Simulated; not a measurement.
# TaCuN2, PBE with spin-orbit coupling: a self-consistent calculation at fixed positions

Program: an electronic-structure code (development build), plane waves with its own PAW datasets. The cell is strained, with displaced atoms. It was generated, and needn't be a real material.

## Input

Lengths are in Å, energies in eV and positions fractional. Keys for the starting density, mixing and convergence are left out.

```yaml
crystal:
  lattice:
    - [3.080851, -0.010481, 0.018017]
    - [-1.549502, 2.663561, -0.005639]
    - [0.039446, -1.764999, 5.738234]
  atoms:
    - { symbol: Ta, position: [0.52932, 0.008606, 0.4928] }
    - { symbol: Cu, position: [0.994515, 0.951369, 0.987362] }
    - { symbol: "N", position: [0.132777, 0.239345, 0.360906] }
    - { symbol: "N", position: [0.883346, 0.780012, 0.653537] }
kpoints:
  mp_grid: { grid: [7, 7, 3], shift: [0.0, 0.5, 0.0] }
magnetization:
  noncollinear: true
  spin_orbit: true
scf:
  occupations: { method: fermi_dirac, width: 0.0539 }
hamiltonian:
  pseudopotentials: { kind: paw_fr }
  xc: pbe
basis:
  ecutwfc: 420
```

## Result

- Free energy: -17348.5182 eV per cell, -4337.1295 eV per atom (its zero depends on the PAW datasets)
- Energy extrapolated to zero smearing: -17348.5182 eV per cell
- Valence electrons: 42
- k-points at the start of the run: 74
- Spin: spinor wavefunctions, with every site's spin moment under 0.01 μB

Electrons near each atom are the smooth valence density's integral over a sphere (radii in Å: Ta 1.40, Cu 1.40, N 1.02). The spheres may overlap, only waves up to 11 Å⁻¹ are summed, and the values aren't ionic charges.

| Atom | Electrons |
|---|---|
| Ta 1 | 12.52 |
| Cu 2 | 18.50 |
| N 3 | 5.36 |
| N 4 | 5.25 |

Long-wave Fourier components of the smooth valence density, as its integral over the cell times exp(-iG·r), in electrons:

| h k l | d, Å | Re | Im |
|---|---|---|---|
| 0 0 1 | 5.740 | 1.46 | 1.20 |
| 0 0 2 | 2.870 | 18.5 | 3.01 |
| 1 -1 0 | 2.638 | 12.6 | -2.86 |
| 1 0 0 | 2.631 | 12.6 | 1.27 |
| 0 1 -1 | 2.626 | 12.2 | 3.53 |
| 1 -1 1 | 2.560 | 18.5 | -3.02 |
| 0 1 0 | 2.542 | 18.7 | 3.67 |
| 1 0 -1 | 2.531 | 19.2 | -1.78 |
| 1 0 1 | 2.273 | 11.7 | 1.29 |
| 1 -1 -1 | 2.262 | 11.0 | -5.33 |
| 0 1 -2 | 2.259 | 11.5 | 1.03 |
| 1 -1 2 | 2.121 | 4.14 | -0.87 |
| 0 1 1 | 2.107 | 3.04 | 4.93 |
| 1 0 -2 | 2.093 | 3.99 | -0.60 |

This state isn't known to be the ground state.
